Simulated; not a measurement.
# F2O2KBi, a composed functional: a self-consistent calculation at fixed positions

Program: an electronic-structure code (development build), plane waves with its own PAW datasets. The cell is a known structure type with other elements put in, at an estimated volume, with no exact symmetry. It was generated, and needn't be a real material.

## Input

Lengths are in Å, energies in eV and positions fractional. Keys for the starting density, mixing and convergence are left out.

```yaml
crystal:
  lattice:
    - [1.39390726, -4.1376978, 0.0562853]
    - [-0.02434631, 2.33291555, -3.78451802]
    - [5.7646005, 4.12360267, -0.01899325]
  atoms:
    - { symbol: F, position: [0.336679, 0.692782, 0.075861] }
    - { symbol: F, position: [0.628974, 0.403937, 0.938284] }
    - { symbol: O, position: [0.085658, 0.89293, 0.308025] }
    - { symbol: O, position: [0.919662, 0.111035, 0.688236] }
    - { symbol: K, position: [0.503956, 0.458328, 0.512278] }
    - { symbol: Bi, position: [0.044543, 0.036968, 0.984905] }
kpoints:
  mp_grid: { grid: [5, 5, 3], shift: [0.0, 0.5, 0.5] }
magnetization:
  spin_polarized: false
scf:
  occupations: { method: methfessel_paxton, width: 0.1258 }
  lower_state_search: "off"
hamiltonian:
  pseudopotentials: { kind: paw }
  xc:
    exchange: { pbe: { weight: 1.0, kappa: 0.625, mu: 0.2212 } }
    correlation: { pbe: { weight: 1.0, beta: 0.0856 } }
total_charge: -2
basis:
  ecutwfc: 420
```

## Result

- Free energy: -16645.1312 eV per cell, -2774.1885 eV per atom (its zero depends on the PAW datasets)
- Energy extrapolated to zero smearing: -16645.1312 eV per cell
- Valence electrons: 52
- k-points at the start of the run: 38
- Spin: not polarised

Electrons near each atom are the smooth valence density's integral over a sphere (radii in Å: F 0.96, O 0.95, K 1.40, Bi 1.40). The spheres may overlap, only waves up to 11 Å⁻¹ are summed, and the values aren't ionic charges.

| Atom | Electrons |
|---|---|
| F 1 | 6.72 |
| F 2 | 6.74 |
| O 3 | 5.62 |
| O 4 | 5.71 |
| K 5 | 7.93 |
| Bi 6 | 13.04 |

Long-wave Fourier components of the smooth valence density, as its integral over the cell times exp(-iG·r), in electrons:

| h k l | d, Å | Re | Im |
|---|---|---|---|
| 0 0 1 | 6.659 | 12.8 | 1.10 |
| 0 1 0 | 3.756 | 4.47 | -1.63 |
| 1 -1 -1 | 3.745 | 4.38 | -3.54 |
| 1 0 0 | 3.703 | 4.89 | -3.39 |
| 1 -1 0 | 3.597 | 15.7 | -3.24 |
| 0 1 1 | 3.571 | 15.4 | 0.66 |
| 1 0 -1 | 3.494 | 13.1 | -3.39 |
| 0 0 2 | 3.329 | 14.3 | -0.07 |
| 0 1 -1 | 3.037 | -5.33 | 1.87 |
| 1 0 1 | 3.028 | -4.17 | -2.58 |
| 1 -1 -2 | 3.010 | -4.34 | -7.00 |
| 1 -1 1 | 2.791 | -4.14 | 2.72 |
| 0 1 2 | 2.762 | -4.15 | -1.71 |
| 1 0 -2 | 2.712 | -4.39 | -3.01 |

This state isn't known to be the ground state.
